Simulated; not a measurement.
# O6Ti3, a composed functional: a self-consistent calculation at fixed positions

Program: an electronic-structure code (development build), plane waves with its own PAW datasets. The cell is strained, with displaced atoms. It was generated, and needn't be a real material.

## Input

Lengths are in Å, energies in eV and positions fractional. Keys for the starting density, mixing and convergence are left out.

```yaml
crystal:
  lattice:
    - [2.6041, 4.662548, 0.087677]
    - [-2.608802, 4.665262, -0.006267]
    - [0.108894, 0.054481, 6.430835]
  atoms:
    - { symbol: O, position: [0.410114, 0.895899, 0.218865] }
    - { symbol: O, position: [0.700176, 0.406718, 0.548872] }
    - { symbol: O, position: [0.898298, 0.694448, 0.880335] }
    - { symbol: O, position: [0.298814, 0.106946, 0.783753] }
    - { symbol: O, position: [0.10205, 0.590499, 0.447291] }
    - { symbol: O, position: [0.594249, 0.30233, 0.119326] }
    - { symbol: Ti, position: [0.464555, 0.541555, 0.33455], spin: 1.0 }
    - { symbol: Ti, position: [0.997434, 0.455335, 0.667271], spin: 1.0 }
    - { symbol: Ti, position: [0.545452, 0.998262, 0.000413], spin: 1.0 }
kpoints:
  mp_grid: { grid: [4, 4, 3], shift: [0.5, 0.5, 0.5] }
magnetization:
  spin_polarized: true
scf:
  occupations: { method: fermi_dirac, width: 0.1025 }
hamiltonian:
  pseudopotentials: { kind: paw }
  xc: { exchange: r2scan, correlation: pbe }
basis:
  ecutwfc: 500
```

## Result

- Free energy: -10936.6209 eV per cell, -1215.1801 eV per atom (its zero depends on the PAW datasets)
- Energy extrapolated to zero smearing: -10936.6209 eV per cell
- Valence electrons: 72
- k-points at the start of the run: 24
- Spin: collinear, with every site's spin moment under 0.01 μB

Electrons near each atom are the smooth valence density's integral over a sphere (radii in Å: O 0.95, Ti 1.40). The spheres may overlap, only waves up to 11 Å⁻¹ are summed, and the values aren't ionic charges.

| Atom | Electrons |
|---|---|
| O 1 | 5.78 |
| O 2 | 5.78 |
| O 3 | 5.82 |
| O 4 | 5.76 |
| O 5 | 5.76 |
| O 6 | 5.79 |
| Ti 7 | 12.23 |
| Ti 8 | 12.27 |
| Ti 9 | 12.08 |

Long-wave Fourier components of the smooth valence density, as its integral over the cell times exp(-iG·r), in electrons:

| h k l | d, Å | Re | Im |
|---|---|---|---|
| 0 0 1 | 6.427 | -0.26 | -0.11 |
| 1 1 0 | 4.663 | -12.7 | -0.69 |
| 0 1 0 | 4.552 | -12.5 | -0.27 |
| 1 0 0 | 4.546 | -12.1 | 0.78 |
| 1 1 1 | 3.806 | -9.11 | -15.5 |
| 1 0 1 | 3.781 | -13.7 | 24.8 |
| 0 1 -1 | 3.754 | 18.4 | 0.19 |
| 1 1 -1 | 3.744 | -14.2 | 24.9 |
| 0 1 1 | 3.676 | 28.2 | 0.10 |
| 1 0 -1 | 3.645 | -9.25 | -16.3 |
| 0 0 2 | 3.214 | -0.39 | 0.37 |
| 1 0 2 | 2.674 | 5.42 | 9.25 |
| 1 2 0 | 2.671 | -14.6 | -8.28 |
| 2 1 0 | 2.668 | -14.8 | 8.90 |

This state isn't known to be the ground state.
